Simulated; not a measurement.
# PdSe2, PBE: a self-consistent calculation at fixed positions

Program: an electronic-structure code (development build), plane waves with its own PAW datasets. The cell is a known structure type with other elements put in, then strained and with its atoms displaced. It was generated, and needn't be a real material.

## Input

Lengths are in Å, energies in eV and positions fractional. Keys for the starting density, mixing and convergence are left out.

```yaml
crystal:
  lattice:
    - [3.680266, -0.030222, 0.026777]
    - [-1.866307, 3.215262, 0.017361]
    - [0.036398, 0.048264, 4.951993]
  atoms:
    - { symbol: Pd, position: [0.987903, 0.035231, 0.975935] }
    - { symbol: Se, position: [0.334476, 0.583825, 0.278384] }
    - { symbol: Se, position: [0.724586, 0.455392, 0.707029] }
kpoints:
  mp_grid: { grid: [6, 6, 4], shift: [0.5, 0.0, 0.5] }
magnetization:
  spin_polarized: false
scf:
  occupations: { method: fermi_dirac }
  lower_state_search: "off"
hamiltonian:
  pseudopotentials: { kind: paw }
  xc: pbe
basis:
  ecutwfc: 420
```

## Result

- Free energy: -17911.2794 eV per cell, -5970.4265 eV per atom (its zero depends on the PAW datasets)
- Energy extrapolated to zero smearing: -17911.2587 eV per cell
- Valence electrons: 50
- k-points at the start of the run: 72
- Spin: not polarised

Electrons near each atom are the smooth valence density's integral over a sphere (radii in Å: Pd 1.40, Se 1.40). The spheres may overlap, only waves up to 11 Å⁻¹ are summed, and the values aren't ionic charges.

| Atom | Electrons |
|---|---|
| Pd 1 | 17.54 |
| Se 2 | 15.01 |
| Se 3 | 15.06 |

Long-wave Fourier components of the smooth valence density, as the integral over the cell of the density times exp(-iG·r), in electrons:

| h k l | d, Å | Re | Im |
|---|---|---|---|
| 0 0 1 | 4.951 | 8.91 | 1.98 |
| 1 -1 0 | 3.213 | 10.3 | 3.65 |
| 0 1 0 | 3.199 | -8.60 | -0.13 |
| 1 0 0 | 3.167 | 4.60 | 2.30 |
| 0 1 1 | 2.711 | 22.4 | -1.65 |
| 1 -1 1 | 2.699 | 29.4 | 4.30 |
| 1 0 1 | 2.696 | -6.47 | 4.76 |
| 1 -1 -1 | 2.691 | -8.71 | 3.63 |
| 0 1 -1 | 2.663 | 6.23 | -3.22 |
| 1 0 -1 | 2.641 | 29.5 | -5.28 |
| 0 0 2 | 2.475 | -7.68 | 1.35 |
| 0 1 2 | 1.977 | 17.2 | 0.28 |
| 1 0 2 | 1.972 | 17.6 | 1.64 |
| 1 -1 2 | 1.964 | 0.12 | 3.88 |

This state isn't known to be the ground state.
